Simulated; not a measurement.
# RuOsSi2Te2, a composed functional: a self-consistent calculation at fixed positions

Program: an electronic-structure code (development build), plane waves with its own PAW datasets. The cell is a crystal's, with a point defect. It was generated, and needn't be a real material.

## Input

Lengths are in Å, energies in eV and positions fractional. Keys for the starting density, mixing and convergence are left out.

```yaml
crystal:
  lattice:
    - [3.491154, -0.026268, -0.034154]
    - [-0.026268, 3.483241, -0.01801]
    - [-0.090549, -0.047748, 9.114124]
  atoms:
    - { symbol: Ru, position: [0.03354, 0.555466, 0.204918] }
    - { symbol: Os, position: [0.495299, 0.011886, 0.775052] }
    - { symbol: Si, position: [0.034903, 0.015622, 0.010103] }
    - { symbol: Si, position: [0.461092, 0.514704, 0.998275] }
    - { symbol: Te, position: [0.0109, 0.510903, 0.647955] }
    - { symbol: Te, position: [0.507624, 0.002993, 0.351054] }
kpoints:
  mp_grid: { grid: [3, 3, 1], shift: [0, 0, 0] }
magnetization:
  spin_polarized: false
scf:
  occupations: { method: fermi_dirac }
hamiltonian:
  pseudopotentials: { kind: paw }
  xc:
    exchange: pbe
    correlation: pbe
    exx: { coeff: 0.368, omega: 0.272 }
basis:
  ecutwfc: 420
```

## Result

The hybrid ran on the mesh above. Its free energy and density were then corrected to a 5×5×2 mesh, by adding the change that a PBE run showed between the two meshes.

- Free energy: -32512.5738 eV per cell, -5418.7623 eV per atom (its zero depends on the PAW datasets)
- Valence electrons: 72
- k-points at the start of the run: 5
- Spin: not polarised

Electrons near each atom are the smooth valence density's integral over a sphere (radii in Å: Ru 1.40, Os 1.40, Si 1.40, Te 1.40). The spheres may overlap, only waves up to 11 Å⁻¹ are summed, and the values aren't ionic charges.

| Atom | Electrons |
|---|---|
| Ru 1 | 15.39 |
| Os 2 | 14.91 |
| Si 3 | 3.77 |
| Si 4 | 3.74 |
| Te 5 | 14.20 |
| Te 6 | 14.10 |

Long-wave Fourier components of the smooth valence density, as its integral over the cell times exp(-iG·r), in electrons:

| h k l | d, Å | Re | Im |
|---|---|---|---|
| 0 0 1 | 9.112 | -4.28 | 0.08 |
| 0 0 2 | 4.556 | -25.1 | -3.32 |
| 1 0 0 | 3.490 | 0.24 | -3.61 |
| 0 1 0 | 3.483 | 0.18 | 3.51 |
| 1 0 -1 | 3.281 | 2.18 | 2.40 |
| 0 1 -1 | 3.265 | -4.64 | -2.39 |
| 0 1 1 | 3.242 | 2.31 | 3.56 |
| 1 0 1 | 3.238 | 0.38 | -4.73 |
| 0 0 3 | 3.038 | 8.12 | -1.79 |
| 1 0 -2 | 2.798 | 2.66 | 25.8 |
| 0 1 -2 | 2.781 | -3.58 | -25.9 |
| 0 1 2 | 2.753 | 1.64 | 21.3 |
| 1 0 2 | 2.745 | -1.27 | -22.4 |
| 1 -1 0 | 2.484 | -29.7 | -1.55 |

This state isn't known to be the ground state.
